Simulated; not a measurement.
# BaSnAg2Se4, a composed functional: a self-consistent calculation at fixed positions

Program: an electronic-structure code (development build), plane waves with its own PAW datasets. The cell matches entry 4000566 of the Crystallography Open Database, at 1.034 times its volume per atom.

## Input

Lengths are in Å, energies in eV and positions fractional. Keys for the starting density, mixing and convergence are left out.

```yaml
crystal:
  lattice:
    - [-3.597516, 3.791665, 4.215405]
    - [3.597516, -3.791665, 4.215405]
    - [3.597516, 3.791665, -4.215405]
  atoms:
    - { symbol: Ba, position: [0.0, 0.0, 0.0] }
    - { symbol: Sn, position: [0.5, 0.5, 0.0] }
    - { symbol: Ag, position: [0.69269, 0.19269, 0.5] }
    - { symbol: Ag, position: [0.30731, 0.80731, 0.5] }
    - { symbol: Se, position: [0.52386, 0.53313, 0.40103] }
    - { symbol: Se, position: [0.1321, 0.12283, 0.59897] }
    - { symbol: Se, position: [0.47614, 0.87717, 0.00927] }
    - { symbol: Se, position: [0.8679, 0.46687, 0.99073] }
kpoints:
  mp_grid: { grid: [3, 4, 4], shift: [0.0, 0.5, 0.5] }
magnetization:
  spin_polarized: false
scf:
  occupations: { method: fermi_dirac }
  lower_state_search: "off"
hamiltonian:
  pseudopotentials: { kind: paw }
  xc: { exchange: r2scan, correlation: pbe }
basis:
  ecutwfc: 500
```

## Result

- Free energy: -49127.1250 eV per cell, -6140.8906 eV per atom (its zero depends on the PAW datasets)
- Energy extrapolated to zero smearing: -49127.1247 eV per cell
- Valence electrons: 126
- k-points at the start of the run: 24
- Spin: not polarised

Electrons near each atom are the smooth valence density's integral over a sphere (radii in Å: Ba 1.40, Sn 1.40, Ag 1.40, Se 1.40). The spheres may overlap, only waves up to 11 Å⁻¹ are summed, and the values aren't ionic charges.

| Atom | Electrons |
|---|---|
| Ba 1 | 7.28 |
| Sn 2 | 12.24 |
| Ag 3 | 17.98 |
| Ag 4 | 17.98 |
| Se 5 | 15.10 |
| Se 6 | 15.10 |
| Se 7 | 15.10 |
| Se 8 | 15.10 |

Long-wave Fourier components of the smooth valence density, as its integral over the cell times exp(-iG·r), in electrons:

| h k l | d, Å | Re | Im |
|---|---|---|---|
| 0 1 -1 | 5.638 | -25.3 | 0.00 |
| 1 0 0 | 5.638 | -25.3 | 0.00 |
| 0 1 0 | 5.473 | -0.30 | 0.00 |
| 1 0 -1 | 5.473 | -0.30 | 0.00 |
| 0 0 1 | 5.220 | -9.90 | 0.00 |
| 1 -1 0 | 5.220 | -9.90 | 0.00 |
| 1 1 -1 | 4.215 | -36.3 | 0.00 |
| 1 -1 1 | 3.792 | 4.73 | 0.00 |
| 1 -1 -1 | 3.598 | 1.01 | 0.00 |
| 0 2 -1 | 3.280 | 30.3 | 34.7 |
| 1 1 0 | 3.280 | 30.3 | -34.7 |
| 1 1 -2 | 3.280 | 30.3 | -34.7 |
| 2 0 -1 | 3.280 | 30.3 | 34.7 |
| 0 1 -2 | 3.117 | 9.05 | 24.0 |

This state isn't known to be the ground state.
